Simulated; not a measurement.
# Fe2B2Sc, a composed functional: a self-consistent calculation at fixed positions

Program: an electronic-structure code (development build), plane waves with its own PAW datasets. The cell is a known structure type with other elements put in, then strained and with its atoms displaced. It was generated, and needn't be a real material.

## Input

Lengths are in Å, energies in eV and positions fractional. Keys for the starting density, mixing and convergence are left out.

```yaml
crystal:
  lattice:
    - [-0.011666, 3.438393, 0.016207]
    - [3.32293, -0.011666, 0.020587]
    - [1.628212, 1.691778, -4.529087]
  atoms:
    - { symbol: Fe, position: [0.751547, 0.246514, 0.491952] }
    - { symbol: Fe, position: [0.246604, 0.722238, 0.515502] }
    - { symbol: B, position: [0.358133, 0.371461, 0.236758] }
    - { symbol: B, position: [0.615128, 0.647095, 0.754928] }
    - { symbol: Sc, position: [0.018799, 0.024149, 0.9907] }
kpoints:
  mp_grid: { grid: [6, 6, 4], shift: [0.5, 0.5, 0.0] }
magnetization:
  spin_polarized: false
scf:
  occupations: { method: fermi_dirac }
  lower_state_search: "off"
hamiltonian:
  pseudopotentials: { kind: paw }
  xc:
    exchange: { pbe: { weight: 1.0, kappa: 1.139, mu: 0.1683 } }
    correlation: lda
basis:
  ecutwfc: 420
```

## Result

- Free energy: -11445.2915 eV per cell, -2289.0583 eV per atom (its zero depends on the PAW datasets)
- Energy extrapolated to zero smearing: -11445.1997 eV per cell
- Valence electrons: 49
- k-points at the start of the run: 72
- Spin: not polarised

Electrons near each atom are the smooth valence density's integral over a sphere (radii in Å: Fe 1.40, B 1.15, Sc 1.40). The spheres may overlap, only waves up to 11 Å⁻¹ are summed, and the values aren't ionic charges.

| Atom | Electrons |
|---|---|
| Fe 1 | 16.69 |
| Fe 2 | 16.68 |
| B 3 | 3.06 |
| B 4 | 3.16 |
| Sc 5 | 9.77 |

Long-wave Fourier components of the smooth valence density, as its integral over the cell times exp(-iG·r), in electrons:

| h k l | d, Å | Re | Im |
|---|---|---|---|
| 0 0 1 | 4.547 | -18.8 | 1.15 |
| 1 0 0 | 3.226 | 4.92 | -1.00 |
| 1 0 1 | 3.206 | 5.74 | -0.71 |
| 0 1 0 | 3.133 | 2.77 | -1.07 |
| 0 1 1 | 3.109 | 4.16 | -0.55 |
| 1 -1 0 | 2.398 | -12.7 | 2.30 |
| 1 1 1 | 2.381 | -12.8 | -2.56 |
| 1 0 -1 | 2.285 | 4.22 | -0.82 |
| 0 0 2 | 2.273 | 21.7 | -0.42 |
| 1 0 2 | 2.263 | 3.28 | 0.24 |
| 0 1 -1 | 2.253 | 8.61 | -0.75 |
| 0 1 2 | 2.226 | 6.88 | -0.11 |
| 1 -1 1 | 2.123 | 21.8 | -1.65 |
| 1 1 0 | 2.123 | 21.7 | 0.66 |

This state isn't known to be the ground state.
